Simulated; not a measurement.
# H6FeMg2AgBiLi2, r2SCAN: a self-consistent calculation at fixed positions

Program: an electronic-structure code (development build), plane waves with its own PAW datasets. The cell is a stack of two films. It was generated, and needn't be a real material.

## Input

Lengths are in Å, energies in eV and positions fractional. Keys for the starting density, mixing and convergence are left out.

```yaml
crystal:
  lattice:
    - [4.79876, 0.102183, 0.149598]
    - [2.310887, -4.033553, 0.043977]
    - [0.262896, 0.062543, 8.442221]
  atoms:
    - { symbol: H, position: [0.547091, 0.256864, 0.322379] }
    - { symbol: H, position: [0.859302, 0.100346, 0.111046] }
    - { symbol: H, position: [0.864596, 0.615323, 0.108645] }
    - { symbol: H, position: [0.542631, 0.77888, 0.32253] }
    - { symbol: H, position: [0.02604, 0.766428, 0.3208] }
    - { symbol: H, position: [0.379156, 0.102713, 0.109729] }
    - { symbol: Fe, position: [0.706983, 0.933666, 0.220505] }
    - { symbol: Mg, position: [0.036586, 0.269744, 0.32423] }
    - { symbol: Mg, position: [0.372664, 0.597878, 0.110723] }
    - { symbol: Ag, position: [0.459118, 0.085205, 0.691365] }
    - { symbol: Bi, position: [0.794325, 0.414928, 0.811797] }
    - { symbol: Li, position: [0.128425, 0.756728, 0.564074] }
    - { symbol: Li, position: [0.12121, 0.767035, 0.935737] }
kpoints:
  mp_grid: { grid: [4, 5, 2], shift: [0.5, 0.0, 0.0] }
magnetization:
  spin_polarized: false
scf:
  occupations: { method: gaussian, width: 0.2209 }
  lower_state_search: "off"
hamiltonian:
  pseudopotentials: { kind: paw }
  xc: r2scan
basis:
  ecutwfc: 500
```

## Result

- Free energy: -28859.5792 eV per cell, -2219.9676 eV per atom (its zero depends on the PAW datasets)
- Energy extrapolated to zero smearing: -28859.5648 eV per cell
- Valence electrons: 82
- k-points at the start of the run: 20
- Spin: not polarised

Electrons near each atom are the smooth valence density's integral over a sphere (radii in Å: H 0.66, Fe 1.40, Mg 1.40, Ag 1.40, Bi 1.40, Li 1.40). The spheres may overlap, only waves up to 11 Å⁻¹ are summed, and the values aren't ionic charges.

| Atom | Electrons |
|---|---|
| H 1 | 0.69 |
| H 2 | 0.71 |
| H 3 | 0.69 |
| H 4 | 0.71 |
| H 5 | 0.69 |
| H 6 | 0.65 |
| Fe 7 | 16.68 |
| Mg 8 | 8.72 |
| Mg 9 | 8.91 |
| Ag 10 | 18.01 |
| Bi 11 | 12.93 |
| Li 12 | 2.44 |
| Li 13 | 2.94 |

Long-wave Fourier components of the smooth valence density, as its integral over the cell times exp(-iG·r), in electrons:

| h k l | d, Å | Re | Im |
|---|---|---|---|
| 0 0 1 | 8.429 | 5.51 | -2.23 |
| 0 0 2 | 4.215 | -33.0 | -9.70 |
| 1 0 0 | 4.209 | -10.6 | 9.82 |
| 0 1 0 | 4.082 | 10.0 | -6.25 |
| 1 1 0 | 4.056 | -12.7 | 2.09 |
| 1 0 1 | 3.861 | 2.43 | -4.87 |
| 1 1 1 | 3.722 | 19.7 | -2.72 |
| 0 1 -1 | 3.692 | -20.6 | 11.2 |
| 1 0 -1 | 3.677 | -4.96 | 12.9 |
| 0 1 1 | 3.655 | 2.11 | 4.58 |
| 1 1 -1 | 3.591 | 1.93 | 4.31 |
| 1 0 2 | 3.073 | 0.70 | 5.22 |
| 1 1 2 | 2.992 | 35.6 | 4.20 |
| 0 1 -2 | 2.951 | -22.0 | 21.2 |

This state isn't known to be the ground state.
